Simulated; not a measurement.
# Sb2YbRh2, r2SCAN: a self-consistent calculation at fixed positions

Program: an electronic-structure code (development build), plane waves with its own PAW datasets. The cell is a known structure type with other elements put in, then strained and with its atoms displaced. It was generated, and needn't be a real material.

## Input

Lengths are in Å, energies in eV and positions fractional. Keys for the starting density, mixing and convergence are left out.

```yaml
crystal:
  lattice:
    - [-0.177948, 4.426924, 0.144624]
    - [4.384928, -0.177948, 0.08772]
    - [1.994812, 1.94531, -5.258422]
  atoms:
    - { symbol: Sb, position: [0.422412, 0.377521, 0.242983] }
    - { symbol: Sb, position: [0.627228, 0.628892, 0.767589] }
    - { symbol: Yb, position: [0.993791, 0.002616, 0.98666] }
    - { symbol: Rh, position: [0.77379, 0.261147, 0.477501] }
    - { symbol: Rh, position: [0.251183, 0.759328, 0.474629] }
kpoints:
  mp_grid: { grid: [4, 5, 4], shift: [0.0, 0.0, 0.5] }
magnetization:
  spin_polarized: false
scf:
  occupations: { method: fermi_dirac }
  lower_state_search: standard
hamiltonian:
  pseudopotentials: { kind: paw }
  xc: r2scan
basis:
  ecutwfc: 500
```

## Result

- Free energy: -39637.2702 eV per cell, -7927.4540 eV per atom (its zero depends on the PAW datasets)
- Energy extrapolated to zero smearing: -39637.1943 eV per cell
- Valence electrons: 88
- k-points at the start of the run: 40
- Spin: not polarised

Electrons near each atom are the smooth valence density's integral over a sphere (radii in Å: Sb 1.40, Yb 1.40, Rh 1.40). The spheres may overlap, only waves up to 11 Å⁻¹ are summed, and the values aren't ionic charges.

| Atom | Electrons |
|---|---|
| Sb 1 | 13.59 |
| Sb 2 | 13.39 |
| Yb 3 | 21.98 |
| Rh 4 | 16.44 |
| Rh 5 | 16.38 |

Long-wave Fourier components of the smooth valence density, as its integral over the cell times exp(-iG·r), in electrons:

| h k l | d, Å | Re | Im |
|---|---|---|---|
| 0 0 1 | 5.362 | -6.32 | -2.72 |
| 1 0 0 | 4.179 | 3.55 | 3.40 |
| 0 1 0 | 4.112 | 3.47 | 0.04 |
| 0 1 1 | 3.987 | 2.76 | 2.18 |
| 1 0 1 | 3.983 | 2.64 | 4.84 |
| 1 -1 0 | 3.241 | 12.8 | -1.26 |
| 1 1 1 | 2.983 | 12.1 | -2.11 |
| 1 0 -1 | 2.874 | 23.9 | -1.52 |
| 0 1 -1 | 2.829 | 26.7 | -1.41 |
| 1 -1 -1 | 2.795 | 39.4 | -4.14 |
| 1 -1 1 | 2.752 | 34.0 | 5.10 |
| 0 1 2 | 2.709 | 24.2 | 1.38 |
| 1 1 0 | 2.696 | 36.8 | -2.79 |
| 1 0 2 | 2.688 | 27.5 | 1.06 |

This state isn't known to be the ground state.
